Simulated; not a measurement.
# Gd2O2Se, a composed functional: a self-consistent calculation at fixed positions

Program: an electronic-structure code (development build), plane waves with its own PAW datasets. The cell is a known structure type with other elements put in, at an estimated volume. It was generated, and needn't be a real material.

## Input

Lengths are in Å, energies in eV and positions fractional. Keys for the starting density, mixing and convergence are left out.

```yaml
crystal:
  lattice:
    - [1.98034557, 3.43005579, 0.0]
    - [-1.98034557, 3.43005579, 0.0]
    - [0.0, 0.0, 6.93266815]
  atoms:
    - { symbol: Gd, position: [0.3333, 0.3334, 0.29], spin: 7.0 }
    - { symbol: Gd, position: [0.6667, 0.6666, 0.71], spin: 7.0 }
    - { symbol: O, position: [0.3333, 0.3334, 0.62] }
    - { symbol: O, position: [0.6667, 0.6666, 0.38] }
    - { symbol: Se, position: [0.0, 0.0, 0.0] }
kpoints:
  mp_grid: { grid: [3, 3, 2], shift: [0, 0, 0] }
magnetization:
  spin_polarized: true
scf:
  occupations: { method: fermi_dirac }
  lower_state_search: full
hamiltonian:
  pseudopotentials: { kind: paw }
  xc: { exchange: pbe, correlation: pbe, exx: { coeff: 0.154 } }
basis:
  ecutwfc: 420
```

## Result

The hybrid ran on the mesh above. Its free energy and density were then corrected to a 5×5×3 mesh, by adding the change that a PBE run showed between the two meshes.

- Free energy: -25280.9175 eV per cell, -5056.1835 eV per atom (its zero depends on the PAW datasets)
- Valence electrons: 64
- Spin: collinear
- Total spin moment of the cell: about 0.0 μB

Electrons near each atom are the smooth valence density's integral over a sphere (radii in Å: Gd 1.40, O 0.95, Se 1.40). The spheres may overlap, only waves up to 11 Å⁻¹ are summed, and the values aren't ionic charges. The spin moments are the program's own, from other spheres that don't overlap.

| Atom | Electrons | Spin moment, μB |
|---|---|---|
| Gd 1 | 15.67 | -6.85 |
| Gd 2 | 15.67 | 6.85 |
| O 3 | 5.71 | -0.01 |
| O 4 | 5.71 | 0.01 |
| Se 5 | 15.15 | 0.00 |

Long-wave Fourier components of the smooth valence density, as its integral over the cell times exp(-iG·r), in electrons:

| h k l | d, Å | Re | Im |
|---|---|---|---|
| 0 0 1 | 6.933 | -1.38 | 0.00 |
| 0 0 2 | 3.466 | -7.73 | 0.00 |
| 0 1 0 | 3.430 | -4.69 | 0.00 |
| 1 0 0 | 3.430 | -4.67 | 0.00 |
| 1 1 0 | 3.430 | -4.67 | 0.00 |
| 0 1 1 | 3.074 | 4.97 | 0.00 |
| 0 1 -1 | 3.074 | 29.5 | 0.00 |
| 1 0 1 | 3.074 | 4.96 | 0.00 |
| 1 0 -1 | 3.074 | 29.5 | 0.00 |
| 1 1 1 | 3.074 | 29.5 | 0.00 |
| 1 1 -1 | 3.074 | 4.96 | 0.00 |
| 0 1 2 | 2.438 | 16.9 | 0.00 |
| 0 1 -2 | 2.438 | 16.1 | 0.00 |
| 1 0 2 | 2.438 | 16.9 | 0.00 |

This state isn't known to be the ground state.
